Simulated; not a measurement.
# Ag2Be6Rb2, PBEsol: a self-consistent calculation at fixed positions

Program: an electronic-structure code (development build), plane waves with its own PAW datasets. The cell is a known structure type with other elements put in, at an estimated volume. It was generated, and needn't be a real material.

## Input

Lengths are in Å, energies in eV and positions fractional. Keys for the starting density, mixing and convergence are left out.

```yaml
crystal:
  lattice:
    - [-3.058758, 3.058758, 4.075126]
    - [3.058758, -3.058758, 4.075126]
    - [3.058758, 3.058758, -4.075126]
  atoms:
    - { symbol: Ag, position: [0.5, 0.0, 0.5] }
    - { symbol: Ag, position: [0.0, 0.5, 0.5] }
    - { symbol: Be, position: [0.75, 0.25, 0.5] }
    - { symbol: Be, position: [0.25, 0.75, 0.5] }
    - { symbol: Rb, position: [0.25, 0.25, 0.0] }
    - { symbol: Rb, position: [0.75, 0.75, 0.0] }
    - { symbol: Be, position: [0.73, 0.23, 0.96] }
    - { symbol: Be, position: [0.23, 0.27, 0.5] }
    - { symbol: Be, position: [0.27, 0.77, 0.04] }
    - { symbol: Be, position: [0.77, 0.73, 0.5] }
kpoints:
  mp_grid: { grid: [4, 4, 4], shift: [0.5, 0.5, 0.5] }
magnetization:
  spin_polarized: false
scf:
  occupations: { method: fermi_dirac }
  lower_state_search: "off"
hamiltonian:
  pseudopotentials: { kind: paw }
  xc: pbesol
basis:
  ecutwfc: 420
```

## Result

- Free energy: -22009.8013 eV per cell, -2200.9801 eV per atom (its zero depends on the PAW datasets)
- Energy extrapolated to zero smearing: -22009.7711 eV per cell
- Valence electrons: 68
- k-points at the start of the run: 11
- Spin: not polarised

Electrons near each atom are the smooth valence density's integral over a sphere (radii in Å: Ag 1.40, Be 1.31, Rb 1.40). The spheres may overlap, only waves up to 11 Å⁻¹ are summed, and the values aren't ionic charges.

| Atom | Electrons |
|---|---|
| Ag 1 | 18.95 |
| Ag 2 | 18.95 |
| Be 3 | 2.38 |
| Be 4 | 2.38 |
| Rb 5 | 7.63 |
| Rb 6 | 7.63 |
| Be 7 | 2.14 |
| Be 8 | 2.14 |
| Be 9 | 2.14 |
| Be 10 | 2.14 |

Long-wave Fourier components of the smooth valence density, as its integral over the cell times exp(-iG·r), in electrons:

| h k l | d, Å | Re | Im |
|---|---|---|---|
| 1 -1 0 | 4.326 | -21.3 | 0.00 |
| 0 0 1 | 4.326 | -21.3 | 0.00 |
| 1 1 -1 | 4.075 | 20.7 | 0.00 |
| 1 -1 1 | 3.059 | 33.0 | 0.00 |
| 1 -1 -1 | 3.059 | 33.0 | 0.00 |
| 0 2 -1 | 2.966 | -32.1 | 0.00 |
| 1 1 -2 | 2.966 | -32.1 | 0.00 |
| 2 0 -1 | 2.966 | -32.1 | 0.00 |
| 1 1 0 | 2.966 | -32.1 | 0.00 |
| 1 -2 0 | 2.594 | -0.39 | 0.00 |
| 0 1 1 | 2.594 | 0.39 | 0.00 |
| 0 1 -2 | 2.594 | -0.39 | 0.00 |
| 1 0 1 | 2.594 | -0.39 | 0.00 |
| 1 0 -2 | 2.594 | 0.39 | 0.00 |

This state isn't known to be the ground state.
